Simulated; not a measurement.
# Pu2Pd6, r2SCAN: a self-consistent calculation at fixed positions

Program: an electronic-structure code (development build), plane waves with its own PAW datasets. The cell matches entry 1522321 of the Crystallography Open Database, at 1.004 times its volume per atom.

## Input

Lengths are in Å, energies in eV and positions fractional. Keys for the starting density, mixing and convergence are left out.

```yaml
crystal:
  lattice:
    - [4.08202312, 0.0, 4.08202312]
    - [0.0, 4.08202312, 0.0]
    - [4.08202312, 0.0, -4.08202312]
  atoms:
    - { symbol: Pu, position: [0.0, 0.0, 0.0], spin: 5.0 }
    - { symbol: Pu, position: [0.5, 0.0, 0.5], spin: -5.0 }
    - { symbol: Pd, position: [0.25, 0.5, 0.75], spin: 1.0 }
    - { symbol: Pd, position: [0.75, 0.5, 0.25], spin: -1.0 }
    - { symbol: Pd, position: [0.0, 0.0, 0.5], spin: 1.0 }
    - { symbol: Pd, position: [0.5, 0.0, 0.0], spin: -1.0 }
    - { symbol: Pd, position: [0.25, 0.5, 0.25], spin: 1.0 }
    - { symbol: Pd, position: [0.75, 0.5, 0.75], spin: -1.0 }
kpoints:
  mp_grid: { grid: [3, 5, 3], shift: [0.0, 0.5, 0.0] }
magnetization:
  spin_polarized: true
scf:
  occupations: { method: gaussian, width: 0.0157 }
hamiltonian:
  pseudopotentials: { kind: paw }
  xc: r2scan
basis:
  ecutwfc: 500
```

## Result

- Free energy: -72077.2817 eV per cell, -9009.6602 eV per atom (its zero depends on the PAW datasets)
- Energy extrapolated to zero smearing: -72077.2812 eV per cell
- Valence electrons: 140
- k-points at the start of the run: 23 (the crystal's symmetry wasn't imposed)
- Spin: collinear
- Total spin moment of the cell: about 0.0 μB

Electrons near each atom are the smooth valence density's integral over a sphere (radii in Å: Pu 1.40, Pd 1.40). The spheres may overlap, only waves up to 11 Å⁻¹ are summed, and the values aren't ionic charges. The spin moments are the program's own, from other spheres that don't overlap.

| Atom | Electrons | Spin moment, μB |
|---|---|---|
| Pu 1 | 13.38 | 4.43 |
| Pu 2 | 13.38 | -4.43 |
| Pd 3 | 17.46 | -0.01 |
| Pd 4 | 17.46 | -0.01 |
| Pd 5 | 17.45 | 0.00 |
| Pd 6 | 17.45 | 0.00 |
| Pd 7 | 17.46 | 0.01 |
| Pd 8 | 17.46 | 0.01 |

Long-wave Fourier components of the smooth valence density, as the integral over the cell of the density times exp(-iG·r), in electrons:

| h k l | d, Å | Re | Im |
|---|---|---|---|
| 0 1 0 | 4.082 | -7.86 | 0.00 |
| 1 0 1 | 4.082 | -7.89 | 0.00 |
| 1 0 -1 | 4.082 | -7.89 | 0.00 |
| 0 0 2 | 2.886 | -8.62 | 0.00 |
| 1 1 1 | 2.886 | -8.56 | 0.00 |
| 1 1 -1 | 2.886 | -8.58 | 0.00 |
| 1 -1 1 | 2.886 | -8.58 | 0.00 |
| 1 -1 -1 | 2.886 | -8.57 | 0.00 |
| 2 0 0 | 2.886 | -8.62 | 0.00 |
| 1 0 2 | 2.582 | -0.04 | 0.00 |
| 1 0 -2 | 2.582 | 0.04 | 0.00 |
| 2 0 1 | 2.582 | -0.04 | 0.00 |
| 2 0 -1 | 2.582 | 0.04 | 0.00 |
| 0 1 2 | 2.357 | 65.3 | 0.00 |

This state isn't known to be the ground state. An open f shell has many self-consistent states, and a run often ends in a higher one.
